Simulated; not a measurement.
# Pt2C2, r2SCAN: a self-consistent calculation at fixed positions

Program: an electronic-structure code (development build), plane waves with its own PAW datasets. The cell is a known structure type with other elements put in, at an estimated volume. It was generated, and needn't be a real material.

## Input

Lengths are in Å, energies in eV and positions fractional. Keys for the starting density, mixing and convergence are left out.

```yaml
crystal:
  lattice:
    - [1.694239, 2.934505, 0.0]
    - [-1.694239, 2.934505, 0.0]
    - [0.0, 0.0, 4.094832]
  atoms:
    - { symbol: Pt, position: [0.3333, 0.3334, 0.25] }
    - { symbol: Pt, position: [0.6666, 0.6667, 0.75] }
    - { symbol: C, position: [0.0, 0.0, 0.0] }
    - { symbol: C, position: [0.0, 0.0, 0.5] }
kpoints:
  mp_grid: { grid: [6, 6, 5], shift: [0.0, 0.0, 0.0] }
magnetization:
  spin_polarized: false
scf:
  occupations: { method: cold, width: 0.011 }
  lower_state_search: "off"
hamiltonian:
  pseudopotentials: { kind: paw }
  xc: r2scan
basis:
  ecutwfc: 500
```

## Result

- Free energy: -25568.8021 eV per cell, -6392.2005 eV per atom (its zero depends on the PAW datasets)
- Energy extrapolated to zero smearing: -25568.8018 eV per cell
- Valence electrons: 44
- k-points at the start of the run: 39
- Spin: not polarised

Electrons near each atom are the smooth valence density's integral over a sphere (radii in Å: Pt 1.40, C 1.06). The spheres may overlap, only waves up to 11 Å⁻¹ are summed, and the values aren't ionic charges.

| Atom | Electrons |
|---|---|
| Pt 1 | 17.47 |
| Pt 2 | 17.47 |
| C 3 | 3.85 |
| C 4 | 3.85 |

Long-wave Fourier components of the smooth valence density, as its integral over the cell times exp(-iG·r), in electrons:

| h k l | d, Å | Re | Im |
|---|---|---|---|
| 1 0 0 | 2.934 | -6.20 | 0.00 |
| 0 1 0 | 2.934 | -6.20 | 0.00 |
| 1 1 0 | 2.934 | -6.19 | 0.00 |
| 0 1 1 | 2.385 | -14.6 | 0.00 |
| 0 1 -1 | 2.385 | 14.6 | 0.00 |
| 1 0 1 | 2.385 | -14.6 | 0.00 |
| 1 0 -1 | 2.385 | 14.6 | 0.00 |
| 1 1 1 | 2.385 | 14.6 | 0.00 |
| 1 1 -1 | 2.385 | -14.6 | 0.00 |
| 0 0 2 | 2.047 | -10.9 | 0.00 |
| 1 -1 0 | 1.694 | 10.5 | 0.01 |
| 2 1 0 | 1.694 | 10.5 | 0.00 |
| 1 2 0 | 1.694 | 10.5 | 0.00 |
| 1 0 2 | 1.679 | 5.84 | 0.00 |

This state isn't known to be the ground state.
